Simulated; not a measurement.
# Gd2CuO4, PBE: a self-consistent calculation at fixed positions

Program: an electronic-structure code (development build), plane waves with its own PAW datasets. The cell is a known structure type with other elements put in, at an estimated volume. It was generated, and needn't be a real material.

## Input

Lengths are in Å, energies in eV and positions fractional. Keys for the starting density, mixing and convergence are left out.

```yaml
crystal:
  lattice:
    - [0.0, 3.92788601, 0.0]
    - [3.92788601, 0.0, 0.0]
    - [1.963943, 1.963943, -6.22407848]
  atoms:
    - { symbol: Gd, position: [0.3612, 0.3612, 0.2776], spin: 7.0 }
    - { symbol: Gd, position: [0.6388, 0.6388, 0.7224], spin: -7.0 }
    - { symbol: Cu, position: [0.0, 0.0, 0.0], spin: 1.0 }
    - { symbol: O, position: [0.5, 0.0, 0.0] }
    - { symbol: O, position: [0.0, 0.5, 0.0] }
    - { symbol: O, position: [0.185, 0.185, 0.63] }
    - { symbol: O, position: [0.815, 0.815, 0.37] }
kpoints:
  mp_grid: { grid: [5, 5, 3], shift: [0.0, 0.0, 0.5] }
magnetization:
  spin_polarized: true
scf:
  occupations: { method: fermi_dirac }
hamiltonian:
  pseudopotentials: { kind: paw }
  xc: pbe
basis:
  ecutwfc: 420
```

## Result

- Free energy: -27566.2728 eV per cell, -3938.0390 eV per atom (its zero depends on the PAW datasets)
- Energy extrapolated to zero smearing: -27566.2521 eV per cell
- Valence electrons: 79
- k-points at the start of the run: 24
- Spin: collinear
- Total spin moment of the cell: about 0.0 μB

Electrons near each atom are the smooth valence density's integral over a sphere (radii in Å: Gd 1.40, Cu 1.40, O 0.95). The spheres may overlap, only waves up to 11 Å⁻¹ are summed, and the values aren't ionic charges. The spin moments are the program's own, from other spheres that don't overlap.

| Atom | Electrons | Spin moment, μB |
|---|---|---|
| Gd 1 | 15.63 | 6.74 |
| Gd 2 | 15.63 | -6.74 |
| Cu 3 | 19.14 | 0.00 |
| O 4 | 5.67 | 0.00 |
| O 5 | 5.67 | 0.00 |
| O 6 | 5.58 | 0.01 |
| O 7 | 5.58 | -0.01 |

Long-wave Fourier components of the smooth valence density, as its integral over the cell times exp(-iG·r), in electrons:

| h k l | d, Å | Re | Im |
|---|---|---|---|
| 0 0 1 | 6.224 | 15.9 | 0.00 |
| 0 1 0 | 3.746 | 4.06 | 0.00 |
| 0 1 1 | 3.746 | 4.06 | 0.00 |
| 1 0 0 | 3.746 | 4.06 | 0.00 |
| 1 0 1 | 3.746 | 4.06 | 0.00 |
| 0 0 2 | 3.112 | 3.29 | 0.00 |
| 0 1 2 | 2.853 | 23.1 | 0.00 |
| 0 1 -1 | 2.853 | 23.1 | 0.00 |
| 1 0 2 | 2.853 | 23.1 | 0.00 |
| 1 0 -1 | 2.853 | 23.1 | 0.00 |
| 1 1 1 | 2.777 | 33.6 | 0.00 |
| 1 -1 0 | 2.777 | 33.6 | 0.00 |
| 1 1 0 | 2.536 | -3.15 | 0.00 |
| 1 1 2 | 2.536 | -3.15 | 0.00 |

This state isn't known to be the ground state.
